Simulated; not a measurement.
# F4Cr4H4Hg4, r2SCAN: a self-consistent calculation at fixed positions

Program: an electronic-structure code (development build), plane waves with its own PAW datasets. The cell is a known structure type with other elements put in, at an estimated volume. It was generated, and needn't be a real material.

## Input

Lengths are in Å, energies in eV and positions fractional. Keys for the starting density, mixing and convergence are left out.

```yaml
crystal:
  lattice:
    - [5.093247, 0.0, 0.0]
    - [0.0, 6.075362, 0.0]
    - [0.0, 0.0, 7.036952]
  atoms:
    - { symbol: F, position: [0.5348, 0.0965, 0.1222] }
    - { symbol: F, position: [0.9652, 0.9035, 0.6222] }
    - { symbol: F, position: [0.0348, 0.4035, 0.8778] }
    - { symbol: F, position: [0.4652, 0.5965, 0.3778] }
    - { symbol: Cr, position: [0.4099, 0.1076, 0.6233] }
    - { symbol: Cr, position: [0.0901, 0.8924, 0.1233] }
    - { symbol: Cr, position: [0.9099, 0.3924, 0.3767] }
    - { symbol: Cr, position: [0.5901, 0.6076, 0.8767] }
    - { symbol: H, position: [0.3565, 0.0076, 0.1305] }
    - { symbol: H, position: [0.1435, 0.9924, 0.6305] }
    - { symbol: H, position: [0.8565, 0.4924, 0.8695] }
    - { symbol: H, position: [0.6435, 0.5076, 0.3695] }
    - { symbol: Hg, position: [0.2459, 0.5066, 0.6159] }
    - { symbol: Hg, position: [0.2541, 0.4934, 0.1159] }
    - { symbol: Hg, position: [0.7459, 0.9934, 0.3841] }
    - { symbol: Hg, position: [0.7541, 0.0066, 0.8841] }
kpoints:
  mp_grid: { grid: [4, 3, 3], shift: [0.5, 0.5, 0.0] }
magnetization:
  spin_polarized: false
scf:
  occupations: { method: fermi_dirac, width: 0.0223 }
  lower_state_search: "off"
hamiltonian:
  pseudopotentials: { kind: paw }
  xc: r2scan
basis:
  ecutwfc: 500
```

## Result

- Free energy: -72112.2236 eV per cell, -4507.0140 eV per atom (its zero depends on the PAW datasets)
- Energy extrapolated to zero smearing: -72112.2063 eV per cell
- Valence electrons: 168
- k-points at the start of the run: 8
- Spin: not polarised

Electrons near each atom are the smooth valence density's integral over a sphere (radii in Å: F 0.96, Cr 1.40, H 0.66, Hg 1.40). The spheres may overlap, only waves up to 11 Å⁻¹ are summed, and the values aren't ionic charges.

| Atom | Electrons |
|---|---|
| F 1 | 6.88 |
| F 2 | 6.88 |
| F 3 | 6.88 |
| F 4 | 6.88 |
| Cr 5 | 13.35 |
| Cr 6 | 13.35 |
| Cr 7 | 13.35 |
| Cr 8 | 13.35 |
| H 9 | 0.99 |
| H 10 | 0.99 |
| H 11 | 0.99 |
| H 12 | 0.99 |
| Hg 13 | 18.91 |
| Hg 14 | 18.91 |
| Hg 15 | 18.91 |
| Hg 16 | 18.91 |

Long-wave Fourier components of the smooth valence density, as its integral over the cell times exp(-iG·r), in electrons:

| h k l | d, Å | Re | Im |
|---|---|---|---|
| 0 1 1 | 4.599 | 0.00 | 8.45 |
| 0 1 -1 | 4.599 | 0.00 | 8.45 |
| 1 0 1 | 4.126 | 0.00 | -7.40 |
| 1 0 -1 | 4.126 | 0.00 | 7.40 |
| 1 1 0 | 3.903 | 0.00 | 43.7 |
| 1 -1 0 | 3.903 | 0.00 | 43.7 |
| 0 0 2 | 3.518 | 7.75 | 0.00 |
| 1 1 1 | 3.413 | 5.83 | -9.82 |
| 1 1 -1 | 3.413 | 5.83 | 9.82 |
| 1 -1 1 | 3.413 | 5.83 | 9.82 |
| 1 -1 -1 | 3.413 | 5.83 | -9.82 |
| 0 1 2 | 3.045 | 0.00 | 0.56 |
| 0 1 -2 | 3.045 | 0.00 | -0.56 |
| 0 2 0 | 3.038 | 68.6 | 0.00 |

This state isn't known to be the ground state.
